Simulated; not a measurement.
# OCaLi2S4, a composed functional: a self-consistent calculation at fixed positions

Program: an electronic-structure code (development build), plane waves with its own PAW datasets. The cell is a known structure type with other elements put in, then strained and with its atoms displaced. It was generated, and needn't be a real material.

## Input

Lengths are in Å, energies in eV and positions fractional. Keys for the starting density, mixing and convergence are left out.

```yaml
crystal:
  lattice:
    - [-3.101346, 3.052142, 3.838162]
    - [2.927049, -3.234989, 3.845352]
    - [3.271496, 3.405139, -3.991936]
  atoms:
    - { symbol: O, position: [0.974888, 0.003933, 0.944248] }
    - { symbol: Ca, position: [0.501585, 0.472559, 0.036075] }
    - { symbol: Li, position: [0.245674, 0.787432, 0.486978] }
    - { symbol: Li, position: [0.753189, 0.228863, 0.461342] }
    - { symbol: S, position: [0.047605, 0.025707, 0.401699] }
    - { symbol: S, position: [0.951356, 0.41322, 0.01111] }
    - { symbol: S, position: [0.592863, 0.587852, 0.528483] }
    - { symbol: S, position: [0.385723, 0.987213, 0.024307] }
kpoints:
  mp_grid: { grid: [2, 2, 2], shift: [0, 0, 0] }
magnetization:
  spin_polarized: false
scf:
  occupations: { method: fermi_dirac, width: 0.1089 }
hamiltonian:
  pseudopotentials: { kind: paw }
  xc:
    exchange: hjs_pbesol
    correlation: pbesol
    exx: { coeff: 0.327, omega: 0.219 }
basis:
  ecutwfc: 420
```

## Result

The hybrid ran on the mesh above. Its free energy and density were then corrected to a 4×4×4 mesh, by adding the change that a PBEsol run showed between the two meshes.

- Free energy: -6342.7510 eV per cell, -792.8439 eV per atom (its zero depends on the PAW datasets)
- Valence electrons: 46
- k-points at the start of the run: 8
- Spin: not polarised

Electrons near each atom are the smooth valence density's integral over a sphere (radii in Å: O 0.95, Ca 1.40, Li 1.40, S 1.32). The spheres may overlap, only waves up to 11 Å⁻¹ are summed, and the values aren't ionic charges.

| Atom | Electrons |
|---|---|
| O 1 | 5.26 |
| Ca 2 | 8.44 |
| Li 3 | 3.36 |
| Li 4 | 3.23 |
| S 5 | 5.19 |
| S 6 | 5.08 |
| S 7 | 5.09 |
| S 8 | 5.08 |

Long-wave Fourier components of the smooth valence density, as its integral over the cell times exp(-iG·r), in electrons:

| h k l | d, Å | Re | Im |
|---|---|---|---|
| 0 1 -1 | 5.050 | -0.96 | -4.87 |
| 1 0 -1 | 4.924 | -0.10 | -2.49 |
| 1 0 0 | 4.827 | -0.70 | 0.47 |
| 0 1 0 | 4.715 | -0.04 | -1.79 |
| 0 0 1 | 4.585 | 8.12 | -3.32 |
| 1 -1 0 | 4.351 | 8.61 | -2.81 |
| 1 1 -1 | 3.836 | -1.34 | 2.81 |
| 1 -1 1 | 3.223 | 2.25 | -0.45 |
| 1 -1 -1 | 3.094 | 4.24 | -0.84 |
| 1 1 -2 | 3.041 | 10.7 | -9.34 |
| 2 0 -1 | 2.878 | 12.8 | 8.60 |
| 0 2 -1 | 2.877 | 12.2 | 7.25 |
| 1 1 0 | 2.851 | 13.1 | -5.41 |
| 0 1 -2 | 2.788 | -2.49 | -8.22 |

This state isn't known to be the ground state.
